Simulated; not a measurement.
# Ti2B2Nd, PBE +U: a self-consistent calculation at fixed positions

Program: an electronic-structure code (development build), plane waves with its own PAW datasets. The cell is a known structure type with other elements put in, at an estimated volume. It was generated, and needn't be a real material.

## Input

Lengths are in Å, energies in eV and positions fractional. Keys for the starting density, mixing and convergence are left out.

```yaml
crystal:
  lattice:
    - [0.0, 3.710896, 0.0]
    - [3.710896, 0.0, 0.0]
    - [1.8554485, 1.8554485, -5.04323774]
  atoms:
    - { symbol: Ti, position: [0.75, 0.25, 0.5], spin: 1.0 }
    - { symbol: Ti, position: [0.25, 0.75, 0.5], spin: -1.0 }
    - { symbol: B, position: [0.375, 0.375, 0.25] }
    - { symbol: B, position: [0.625, 0.625, 0.75] }
    - { symbol: Nd, position: [0.0, 0.0, 0.0], spin: 3.0 }
kpoints:
  mp_grid: { grid: [5, 5, 4], shift: [0.5, 0.5, 0.5] }
magnetization:
  spin_polarized: true
scf:
  occupations: { method: fermi_dirac }
hamiltonian:
  pseudopotentials: { kind: paw }
  xc: pbe
  hubbard:
    projectors: all-electron-ortho-atomic
    sites:
      - { species: Nd, l: f, u_eff: 4.35 }
      - { species: Ti, l: d, u_eff: 4.07 }
basis:
  ecutwfc: 420
```

## Result

- Free energy: -12633.7225 eV per cell, -2526.7445 eV per atom (its zero depends on the PAW datasets)
- Energy extrapolated to zero smearing: -12633.6767 eV per cell
- Valence electrons: 44
- k-points at the start of the run: 50 (the crystal's symmetry wasn't imposed)
- Spin: collinear
- Total spin moment of the cell: about 1.6 μB

Electrons near each atom are the smooth valence density's integral over a sphere (radii in Å: Ti 1.40, B 1.15, Nd 1.40). The spheres may overlap, only waves up to 11 Å⁻¹ are summed, and the values aren't ionic charges. The spin moments are the program's own, from other spheres that don't overlap.

| Atom | Electrons | Spin moment, μB |
|---|---|---|
| Ti 1 | 11.43 | -0.55 |
| Ti 2 | 11.43 | -0.55 |
| B 3 | 2.91 | 0.03 |
| B 4 | 2.91 | 0.03 |
| Nd 5 | 11.64 | 3.01 |

Long-wave Fourier components of the smooth valence density, as its integral over the cell times exp(-iG·r), in electrons:

| h k l | d, Å | Re | Im |
|---|---|---|---|
| 0 0 1 | 5.043 | -9.29 | 0.00 |
| 0 1 1 | 3.483 | 5.24 | 0.00 |
| 1 0 1 | 3.483 | 5.24 | 0.00 |
| 0 1 0 | 3.483 | 5.24 | 0.00 |
| 1 0 0 | 3.483 | 5.24 | 0.00 |
| 1 -1 0 | 2.624 | -5.26 | 0.00 |
| 1 1 1 | 2.624 | -5.26 | 0.00 |
| 0 0 2 | 2.522 | 15.3 | 0.00 |
| 0 1 2 | 2.492 | 6.50 | 0.00 |
| 1 0 2 | 2.492 | 6.50 | 0.00 |
| 0 1 -1 | 2.492 | 6.50 | 0.00 |
| 1 0 -1 | 2.492 | 6.50 | 0.00 |
| 1 1 2 | 2.328 | 15.8 | 0.00 |
| 1 -1 1 | 2.328 | 15.8 | 0.00 |

This state isn't known to be the ground state. An open f shell has many self-consistent states, and a run often ends in a higher one.
